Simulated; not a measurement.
# Co8P4Yb2, r2SCAN: a self-consistent calculation at fixed positions

Program: an electronic-structure code (development build), plane waves with its own PAW datasets. The cell is a known structure type with other elements put in, at an estimated volume. It was generated, and needn't be a real material.

## Input

Lengths are in Å, energies in eV and positions fractional. Keys for the starting density, mixing and convergence are left out.

```yaml
crystal:
  lattice:
    - [7.182625, 0.0, 0.0]
    - [0.0, 7.182625, 0.0]
    - [0.0, 0.0, 3.654204]
  atoms:
    - { symbol: Co, position: [0.3367, 0.0867, 0.0] }
    - { symbol: Co, position: [0.4133, 0.8367, 0.5] }
    - { symbol: Co, position: [0.6633, 0.9133, 0.0] }
    - { symbol: Co, position: [0.5867, 0.1633, 0.5] }
    - { symbol: Co, position: [0.8367, 0.4133, 0.5] }
    - { symbol: Co, position: [0.9133, 0.6633, 0.0] }
    - { symbol: Co, position: [0.1633, 0.5867, 0.5] }
    - { symbol: Co, position: [0.0867, 0.3367, 0.0] }
    - { symbol: P, position: [0.2126, 0.7874, 0.0] }
    - { symbol: P, position: [0.7126, 0.7126, 0.5] }
    - { symbol: P, position: [0.7874, 0.2126, 0.0] }
    - { symbol: P, position: [0.2874, 0.2874, 0.5] }
    - { symbol: Yb, position: [0.0, 0.0, 0.5] }
    - { symbol: Yb, position: [0.5, 0.5, 0.0] }
kpoints:
  mp_grid: { grid: [3, 3, 5], shift: [0.0, 0.0, 0.5] }
magnetization:
  spin_polarized: false
scf:
  occupations: { method: gaussian, width: 0.0679 }
  lower_state_search: standard
hamiltonian:
  pseudopotentials: { kind: paw }
  xc: r2scan
basis:
  ecutwfc: 500
```

## Result

- Free energy: -71707.5191 eV per cell, -5121.9657 eV per atom (its zero depends on the PAW datasets)
- Energy extrapolated to zero smearing: -71707.4954 eV per cell
- Valence electrons: 204
- k-points at the start of the run: 9
- Spin: not polarised

Electrons near each atom are the smooth valence density's integral over a sphere (radii in Å: Co 1.39, P 1.39, Yb 1.40). The spheres may overlap, only waves up to 11 Å⁻¹ are summed, and the values aren't ionic charges.

| Atom | Electrons |
|---|---|
| Co 1 | 16.96 |
| Co 2 | 16.96 |
| Co 3 | 16.96 |
| Co 4 | 16.96 |
| Co 5 | 16.96 |
| Co 6 | 16.96 |
| Co 7 | 16.96 |
| Co 8 | 16.96 |
| P 9 | 5.02 |
| P 10 | 5.02 |
| P 11 | 5.02 |
| P 12 | 5.02 |
| Yb 13 | 22.20 |
| Yb 14 | 22.20 |

Long-wave Fourier components of the smooth valence density, as its integral over the cell times exp(-iG·r), in electrons:

| h k l | d, Å | Re | Im |
|---|---|---|---|
| 1 1 0 | 5.079 | -11.9 | 0.00 |
| 1 -1 0 | 5.079 | -11.9 | 0.00 |
| 0 2 0 | 3.591 | 27.5 | 0.00 |
| 2 0 0 | 3.591 | 27.5 | 0.00 |
| 0 1 1 | 3.257 | -14.7 | 0.00 |
| 0 1 -1 | 3.257 | -14.7 | 0.00 |
| 1 0 1 | 3.257 | -14.7 | 0.00 |
| 1 0 -1 | 3.257 | -14.7 | 0.00 |
| 1 2 0 | 3.212 | -12.2 | 0.00 |
| 1 -2 0 | 3.212 | 12.2 | 0.00 |
| 2 1 0 | 3.212 | -12.2 | 0.00 |
| 2 -1 0 | 3.212 | 12.2 | 0.00 |
| 1 1 1 | 2.966 | -38.0 | 0.00 |
| 1 1 -1 | 2.966 | -38.0 | 0.00 |

This state isn't known to be the ground state.
